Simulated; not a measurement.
# Pr2As2O8, PBE: a self-consistent calculation at fixed positions

Program: an electronic-structure code (development build), plane waves with its own PAW datasets. The cell is a known structure type with other elements put in, then strained and with its atoms displaced. It was generated, and needn't be a real material.

## Input

Lengths are in Å, energies in eV and positions fractional. Keys for the starting density, mixing and convergence are left out.

```yaml
crystal:
  lattice:
    - [-3.648128, 3.585969, 3.236295]
    - [3.606118, -3.609436, 3.215591]
    - [3.671021, 3.632329, -3.2625]
  atoms:
    - { symbol: Pr, position: [0.861075, 0.095608, 0.730918] }
    - { symbol: Pr, position: [0.165292, 0.864496, 0.249966] }
    - { symbol: As, position: [0.593492, 0.350962, 0.224668] }
    - { symbol: As, position: [0.348479, 0.648355, 0.763229] }
    - { symbol: O, position: [0.596274, 0.198236, 0.420033] }
    - { symbol: O, position: [0.195409, 0.238562, 0.534173] }
    - { symbol: O, position: [0.288511, 0.19555, 0.063032] }
    - { symbol: O, position: [0.197054, 0.644465, 0.919742] }
    - { symbol: O, position: [0.367233, 0.797652, 0.525259] }
    - { symbol: O, position: [0.782712, 0.359874, 0.087992] }
    - { symbol: O, position: [0.734638, 0.811165, 0.955699] }
    - { symbol: O, position: [0.789944, 0.762807, 0.436552] }
kpoints:
  mp_grid: { grid: [4, 4, 4], shift: [0.0, 0.5, 0.0] }
magnetization:
  spin_polarized: false
scf:
  occupations: { method: fermi_dirac }
  lower_state_search: "off"
hamiltonian:
  pseudopotentials: { kind: paw }
  xc: pbe
basis:
  ecutwfc: 420
```

## Result

- Free energy: -28121.3714 eV per cell, -2343.4476 eV per atom (its zero depends on the PAW datasets)
- Energy extrapolated to zero smearing: -28120.9665 eV per cell
- Valence electrons: 104
- k-points at the start of the run: 32
- Spin: not polarised

Electrons near each atom are the smooth valence density's integral over a sphere (radii in Å: Pr 1.40, As 1.40, O 0.95). The spheres may overlap, only waves up to 11 Å⁻¹ are summed, and the values aren't ionic charges.

| Atom | Electrons |
|---|---|
| Pr 1 | 10.51 |
| Pr 2 | 10.75 |
| As 3 | 17.53 |
| As 4 | 15.92 |
| O 5 | 5.84 |
| O 6 | 5.56 |
| O 7 | 6.12 |
| O 8 | 6.07 |
| O 9 | 5.76 |
| O 10 | 5.88 |
| O 11 | 5.61 |
| O 12 | 5.67 |

Long-wave Fourier components of the smooth valence density, as its integral over the cell times exp(-iG·r), in electrons:

| h k l | d, Å | Re | Im |
|---|---|---|---|
| 0 0 1 | 5.141 | 0.92 | -3.55 |
| 1 -1 0 | 5.109 | -4.34 | -1.81 |
| 1 0 -1 | 4.859 | -6.78 | -4.77 |
| 0 1 -1 | 4.827 | 6.75 | -0.74 |
| 0 1 0 | 4.797 | -0.07 | 1.65 |
| 1 0 0 | 4.793 | -10.9 | -4.43 |
| 1 -1 -1 | 3.638 | 39.4 | -1.74 |
| 1 -1 1 | 3.609 | -41.9 | -3.52 |
| 1 1 -1 | 3.226 | 2.66 | 0.62 |
| 1 0 -2 | 2.925 | 6.36 | 1.45 |
| 0 1 -2 | 2.911 | 21.2 | -0.35 |
| 2 -1 -1 | 2.906 | -16.0 | -4.53 |
| 0 1 1 | 2.890 | -21.4 | -0.08 |
| 1 -2 0 | 2.886 | 24.4 | 6.22 |

This state isn't known to be the ground state.
